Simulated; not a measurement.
# Li2Se2O6F2, r2SCAN with spin-orbit coupling: a self-consistent calculation at fixed positions

Program: an electronic-structure code (development build), plane waves with its own PAW datasets. The cell is a known structure type with other elements put in, then strained and with its atoms displaced. It was generated, and needn't be a real material.

## Input

Lengths are in Å, energies in eV and positions fractional. Keys for the starting density, mixing and convergence are left out.

```yaml
crystal:
  lattice:
    - [4.349873, 3.902791, 0.120634]
    - [4.525496, -4.099618, -0.013441]
    - [-0.062508, -0.087624, -5.057857]
  atoms:
    - { symbol: Li, position: [0.188369, 0.787769, 0.99353] }
    - { symbol: Li, position: [0.840853, 0.193425, 0.992891] }
    - { symbol: Se, position: [0.286402, 0.296423, 0.761726] }
    - { symbol: Se, position: [0.696928, 0.703529, 0.27082] }
    - { symbol: O, position: [0.529413, 0.22071, 0.788582] }
    - { symbol: O, position: [0.809701, 0.456875, 0.219076] }
    - { symbol: O, position: [0.467647, 0.796408, 0.195364] }
    - { symbol: O, position: [0.207687, 0.543664, 0.759172] }
    - { symbol: F, position: [0.266853, 0.259948, 0.394848] }
    - { symbol: F, position: [0.709116, 0.736715, 0.602525] }
    - { symbol: O, position: [0.108877, 0.134657, 0.825825] }
    - { symbol: O, position: [0.885491, 0.859934, 0.165075] }
kpoints:
  mp_grid: { grid: [3, 3, 4], shift: [0.0, 0.5, 0.0] }
magnetization:
  noncollinear: true
  spin_orbit: true
scf:
  occupations: { method: fermi_dirac }
hamiltonian:
  pseudopotentials: { kind: paw_fr }
  xc: r2scan
basis:
  ecutwfc: 500
```

## Result

- Free energy: -16382.9358 eV per cell, -1365.2447 eV per atom (its zero depends on the PAW datasets)
- Energy extrapolated to zero smearing: -16382.9358 eV per cell
- Valence electrons: 88
- k-points at the start of the run: 19
- Spin: spinor wavefunctions, with every site's spin moment under 0.01 μB

Electrons near each atom are the smooth valence density's integral over a sphere (radii in Å: Li 1.40, Se 1.40, O 0.95, F 0.96). The spheres may overlap, only waves up to 11 Å⁻¹ are summed, and the values aren't ionic charges.

| Atom | Electrons |
|---|---|
| Li 1 | 3.31 |
| Li 2 | 3.37 |
| Se 3 | 19.51 |
| Se 4 | 19.33 |
| O 5 | 6.13 |
| O 6 | 5.83 |
| O 7 | 6.18 |
| O 8 | 5.96 |
| F 9 | 6.72 |
| F 10 | 6.79 |
| O 11 | 5.97 |
| O 12 | 5.84 |

Long-wave Fourier components of the smooth valence density, as its integral over the cell times exp(-iG·r), in electrons:

| h k l | d, Å | Re | Im |
|---|---|---|---|
| 0 1 0 | 6.074 | -8.40 | 0.02 |
| 1 0 0 | 5.809 | -6.57 | -0.93 |
| 0 0 1 | 5.054 | 3.44 | 0.45 |
| 1 1 0 | 4.433 | -29.9 | -2.17 |
| 1 -1 0 | 3.996 | 33.4 | 2.49 |
| 0 1 1 | 3.902 | 33.8 | -2.11 |
| 1 0 -1 | 3.895 | -23.9 | -1.80 |
| 0 1 -1 | 3.868 | -24.2 | -1.25 |
| 1 0 1 | 3.736 | 33.7 | -1.31 |
| 1 1 -1 | 3.376 | 33.4 | 0.11 |
| 1 1 1 | 3.292 | -7.59 | 1.97 |
| 1 -1 -1 | 3.189 | -7.59 | -1.10 |
| 1 -1 1 | 3.083 | -11.2 | 0.37 |
| 0 2 0 | 3.037 | -33.1 | 0.19 |

This state isn't known to be the ground state.
